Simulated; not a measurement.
# ScO2Cu, a composed functional: a self-consistent calculation at fixed positions

Program: an electronic-structure code (development build), plane waves with its own PAW datasets. The cell is strained, with displaced atoms. It was generated, and needn't be a real material.

## Input

Lengths are in Å, energies in eV and positions fractional. Keys for the starting density, mixing and convergence are left out.

```yaml
crystal:
  lattice:
    - [1.616547, 2.767154, 0.029325]
    - [-1.668816, 2.797331, -0.031135]
    - [-1.544287, 0.940648, 5.678371]
  atoms:
    - { symbol: Sc, position: [0.431324, 0.998064, 0.497286] }
    - { symbol: O, position: [0.144241, 0.785877, 0.333429] }
    - { symbol: O, position: [0.972296, 0.170779, 0.721626] }
    - { symbol: Cu, position: [0.956212, 0.905938, 0.043466], spin: 1.0 }
kpoints:
  mp_grid: { grid: [4, 4, 2], shift: [0, 0, 0] }
magnetization:
  spin_polarized: true
scf:
  occupations: { method: fermi_dirac }
hamiltonian:
  pseudopotentials: { kind: paw }
  xc:
    exchange: pbe
    correlation: pbe
    exx: [{ coeff: 0.228, omega: 0.644 }, { coeff: 0.073 }]
basis:
  ecutwfc: 420
```

## Result

The hybrid ran on the mesh above. Its free energy and density were then corrected to a 6×7×3 mesh, by adding the change that a PBE run showed between the two meshes.

- Free energy: -9898.2082 eV per cell, -2474.5521 eV per atom (its zero depends on the PAW datasets)
- Valence electrons: 42
- k-points at the start of the run: 20
- Spin: collinear, with every site's spin moment under 0.01 μB

Electrons near each atom are the smooth valence density's integral over a sphere (radii in Å: Sc 1.40, O 0.95, Cu 1.40). The spheres may overlap, only waves up to 11 Å⁻¹ are summed, and the values aren't ionic charges.

| Atom | Electrons |
|---|---|
| Sc 1 | 10.28 |
| O 2 | 5.92 |
| O 3 | 5.71 |
| Cu 4 | 19.18 |

Long-wave Fourier components of the smooth valence density, as its integral over the cell times exp(-iG·r), in electrons:

| h k l | d, Å | Re | Im |
|---|---|---|---|
| 0 0 1 | 5.706 | 3.98 | -4.11 |
| 0 0 2 | 2.853 | 11.9 | -4.99 |
| 0 1 1 | 2.797 | 14.0 | 3.96 |
| 1 0 0 | 2.782 | 15.1 | -1.35 |
| 1 1 0 | 2.746 | 10.3 | 6.59 |
| 0 1 0 | 2.731 | 20.3 | 8.25 |
| 1 1 1 | 2.646 | 18.7 | 9.10 |
| 1 0 -1 | 2.641 | 18.3 | 9.10 |
| 1 0 1 | 2.381 | 12.5 | 5.24 |
| 0 1 2 | 2.338 | 11.4 | 2.11 |
| 1 1 -1 | 2.333 | 3.56 | 14.0 |
| 0 1 -1 | 2.226 | -3.41 | 7.36 |
| 1 1 2 | 2.159 | 1.91 | 5.44 |
| 1 0 -2 | 2.137 | -2.49 | 7.32 |

This state isn't known to be the ground state.
